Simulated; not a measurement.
# Se2RbHg2, PBE: a self-consistent calculation at fixed positions

Program: an electronic-structure code (development build), plane waves with its own PAW datasets. The cell is a known structure type with other elements put in, at an estimated volume. It was generated, and needn't be a real material.

## Input

Lengths are in Å, energies in eV and positions fractional. Keys for the starting density, mixing and convergence are left out.

```yaml
crystal:
  lattice:
    - [0.0, 4.397916, 0.0]
    - [4.397916, 0.0, 0.0]
    - [2.198958, 2.198958, -7.586066]
  atoms:
    - { symbol: Se, position: [0.36, 0.36, 0.28] }
    - { symbol: Se, position: [0.64, 0.64, 0.72] }
    - { symbol: Rb, position: [0.0, 0.0, 0.0] }
    - { symbol: Hg, position: [0.75, 0.25, 0.5] }
    - { symbol: Hg, position: [0.25, 0.75, 0.5] }
kpoints:
  mp_grid: { grid: [4, 4, 3], shift: [0.0, 0.0, 0.0] }
magnetization:
  spin_polarized: false
scf:
  occupations: { method: fermi_dirac }
  lower_state_search: "off"
hamiltonian:
  pseudopotentials: { kind: paw }
  xc: pbe
basis:
  ecutwfc: 420
```

## Result

- Free energy: -41833.8322 eV per cell, -8366.7664 eV per atom (its zero depends on the PAW datasets)
- Energy extrapolated to zero smearing: -41833.7987 eV per cell
- Valence electrons: 81
- k-points at the start of the run: 17
- Spin: not polarised

Electrons near each atom are the smooth valence density's integral over a sphere (radii in Å: Se 1.40, Rb 1.40, Hg 1.40). The spheres may overlap, only waves up to 11 Å⁻¹ are summed, and the values aren't ionic charges.

| Atom | Electrons |
|---|---|
| Se 1 | 14.97 |
| Se 2 | 14.97 |
| Rb 3 | 7.46 |
| Hg 4 | 18.60 |
| Hg 5 | 18.60 |

Long-wave Fourier components of the smooth valence density, as its integral over the cell times exp(-iG·r), in electrons:

| h k l | d, Å | Re | Im |
|---|---|---|---|
| 0 0 1 | 7.586 | -34.7 | 0.00 |
| 0 1 0 | 4.224 | -10.8 | 0.00 |
| 0 1 1 | 4.224 | -10.8 | 0.00 |
| 1 0 0 | 4.224 | -10.8 | 0.00 |
| 1 0 1 | 4.224 | -10.8 | 0.00 |
| 0 0 2 | 3.793 | 11.5 | 0.00 |
| 0 1 2 | 3.319 | 24.9 | 0.00 |
| 0 1 -1 | 3.319 | 24.9 | 0.00 |
| 1 0 2 | 3.319 | 24.9 | 0.00 |
| 1 0 -1 | 3.319 | 24.9 | 0.00 |
| 1 1 1 | 3.110 | 0.86 | 0.00 |
| 1 -1 0 | 3.110 | 0.86 | 0.00 |
| 1 1 0 | 2.877 | 24.1 | 0.00 |
| 1 1 2 | 2.877 | 24.1 | 0.00 |

This state isn't known to be the ground state.
